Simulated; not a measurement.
# Ba2S6Ti2, PBE: a self-consistent calculation at fixed positions

Program: an electronic-structure code (development build), plane waves with its own PAW datasets. The cell matches entry 2310546 of the Crystallography Open Database, at 1.038 times its volume per atom.

## Input

Lengths are in Å, energies in eV and positions fractional. Keys for the starting density, mixing and convergence are left out.

```yaml
crystal:
  lattice:
    - [6.841992, 0.0, 0.0]
    - [-3.420996, 5.92534, 0.0]
    - [0.0, 0.0, 5.849812]
  atoms:
    - { symbol: Ba, position: [0.6667, 0.3333, 0.25] }
    - { symbol: Ba, position: [0.3334, 0.6667, 0.75] }
    - { symbol: S, position: [0.1667, 0.8333, 0.25] }
    - { symbol: S, position: [0.3334, 0.1667, 0.75] }
    - { symbol: S, position: [0.1667, 0.3334, 0.25] }
    - { symbol: S, position: [0.8333, 0.1667, 0.75] }
    - { symbol: S, position: [0.6666, 0.8333, 0.25] }
    - { symbol: S, position: [0.8333, 0.6666, 0.75] }
    - { symbol: Ti, position: [0.0, 0.0, 0.5] }
    - { symbol: Ti, position: [0.0, 0.0, 0.0] }
kpoints:
  mp_grid: { grid: [3, 3, 3], shift: [0.0, 0.0, 0.0] }
magnetization:
  spin_polarized: false
scf:
  occupations: { method: fermi_dirac }
  lower_state_search: "off"
hamiltonian:
  pseudopotentials: { kind: paw }
  xc: pbe
basis:
  ecutwfc: 420
```

## Result

- Free energy: -22327.5509 eV per cell, -2232.7551 eV per atom (its zero depends on the PAW datasets)
- Energy extrapolated to zero smearing: -22327.4921 eV per cell
- Valence electrons: 80
- k-points at the start of the run: 8
- Spin: not polarised

Electrons near each atom are the smooth valence density's integral over a sphere (radii in Å: Ba 1.40, S 1.32, Ti 1.40). The spheres may overlap, only waves up to 11 Å⁻¹ are summed, and the values aren't ionic charges.

| Atom | Electrons |
|---|---|
| Ba 1 | 7.29 |
| Ba 2 | 7.29 |
| S 3 | 5.34 |
| S 4 | 5.34 |
| S 5 | 5.34 |
| S 6 | 5.34 |
| S 7 | 5.34 |
| S 8 | 5.34 |
| Ti 9 | 11.03 |
| Ti 10 | 11.03 |

Long-wave Fourier components of the smooth valence density, as its integral over the cell times exp(-iG·r), in electrons:

| h k l | d, Å | Re | Im |
|---|---|---|---|
| 0 1 0 | 5.925 | 18.2 | 0.00 |
| 1 0 0 | 5.925 | 18.2 | 0.00 |
| 1 -1 0 | 5.925 | 18.2 | 0.00 |
| 0 1 1 | 4.163 | -2.39 | 0.00 |
| 0 1 -1 | 4.163 | 2.39 | 0.00 |
| 1 0 1 | 4.163 | 2.39 | 0.00 |
| 1 0 -1 | 4.163 | -2.39 | 0.00 |
| 1 -1 1 | 4.163 | -2.39 | 0.00 |
| 1 -1 -1 | 4.163 | 2.39 | 0.00 |
| 1 1 0 | 3.421 | 17.7 | 0.00 |
| 1 -2 0 | 3.421 | 17.7 | 0.00 |
| 2 -1 0 | 3.421 | 17.7 | -0.01 |
| 0 2 0 | 2.963 | 3.19 | 0.00 |
| 2 0 0 | 2.963 | 3.19 | 0.00 |

This state isn't known to be the ground state.
